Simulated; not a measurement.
# Cr4Sn8Be, a composed functional: a self-consistent calculation at fixed positions

Program: an electronic-structure code (development build), plane waves with its own PAW datasets. The cell is a crystal's, with a point defect. It was generated, and needn't be a real material.

## Input

Lengths are in Å, energies in eV and positions fractional. Keys for the starting density, mixing and convergence are left out.

```yaml
crystal:
  lattice:
    - [-0.027815, 5.517723, 0.010921]
    - [0.019759, -2.740317, 9.124304]
    - [4.594211, 2.734626, 0.008464]
  atoms:
    - { symbol: Cr, position: [0.878578, 0.76409, 0.01572] }
    - { symbol: Cr, position: [0.132584, 0.261096, 0.973382] }
    - { symbol: Cr, position: [0.369243, 0.753624, 0.49188] }
    - { symbol: Cr, position: [0.127619, 0.242962, 0.517847] }
    - { symbol: Sn, position: [0.565063, 0.155481, 0.030731] }
    - { symbol: Sn, position: [0.42998, 0.823778, 0.005862] }
    - { symbol: Sn, position: [0.68933, 0.32012, 0.471977] }
    - { symbol: Sn, position: [0.812789, 0.66336, 0.483] }
    - { symbol: Sn, position: [0.845389, 0.999658, 0.343256] }
    - { symbol: Sn, position: [0.159034, 0.005446, 0.616379] }
    - { symbol: Sn, position: [0.415629, 0.493758, 0.179647] }
    - { symbol: Sn, position: [0.057852, 0.499462, 0.842486] }
    - { symbol: Be, position: [0.767155, 0.936881, 0.71143] }
kpoints:
  mp_grid: { grid: [4, 2, 4], shift: [0.0, 0.0, 0.5] }
magnetization:
  spin_polarized: false
scf:
  occupations: { method: fermi_dirac }
  lower_state_search: "off"
hamiltonian:
  pseudopotentials: { kind: paw }
  xc: { exchange: slater, correlation: lyp }
basis:
  ecutwfc: 420
```

## Result

- Free energy: -59822.3018 eV per cell, -4601.7155 eV per atom (its zero depends on the PAW datasets)
- Energy extrapolated to zero smearing: -59822.1255 eV per cell
- Valence electrons: 170
- k-points at the start of the run: 16
- Spin: not polarised

Electrons near each atom are the smooth valence density's integral over a sphere (radii in Å: Cr 1.40, Sn 1.40, Be 1.31). The spheres may overlap, only waves up to 11 Å⁻¹ are summed, and the values aren't ionic charges.

| Atom | Electrons |
|---|---|
| Cr 1 | 13.47 |
| Cr 2 | 13.49 |
| Cr 3 | 13.46 |
| Cr 4 | 13.65 |
| Sn 5 | 12.39 |
| Sn 6 | 12.72 |
| Sn 7 | 12.37 |
| Sn 8 | 12.37 |
| Sn 9 | 12.69 |
| Sn 10 | 12.78 |
| Sn 11 | 12.35 |
| Sn 12 | 12.36 |
| Be 13 | 4.01 |

Long-wave Fourier components of the smooth valence density, as its integral over the cell times exp(-iG·r), in electrons:

| h k l | d, Å | Re | Im |
|---|---|---|---|
| 0 1 0 | 9.130 | 3.60 | -0.07 |
| 0 0 1 | 4.608 | -3.89 | -5.27 |
| 1 0 0 | 4.605 | 9.74 | -6.01 |
| 1 -1 0 | 4.599 | 10.6 | 10.6 |
| 1 0 1 | 4.568 | 6.90 | 13.4 |
| 0 2 0 | 4.565 | -24.6 | 1.78 |
| 1 -1 1 | 4.559 | -1.54 | -4.42 |
| 0 1 1 | 4.116 | -1.89 | 1.13 |
| 0 1 -1 | 4.112 | -6.56 | 1.29 |
| 1 1 0 | 3.752 | -7.56 | -6.42 |
| 1 -2 0 | 3.742 | -0.75 | 3.93 |
| 1 1 1 | 3.734 | -8.61 | 5.57 |
| 1 -2 1 | 3.719 | -13.0 | -4.21 |
| 0 2 1 | 3.245 | -2.03 | 3.84 |

This state isn't known to be the ground state.
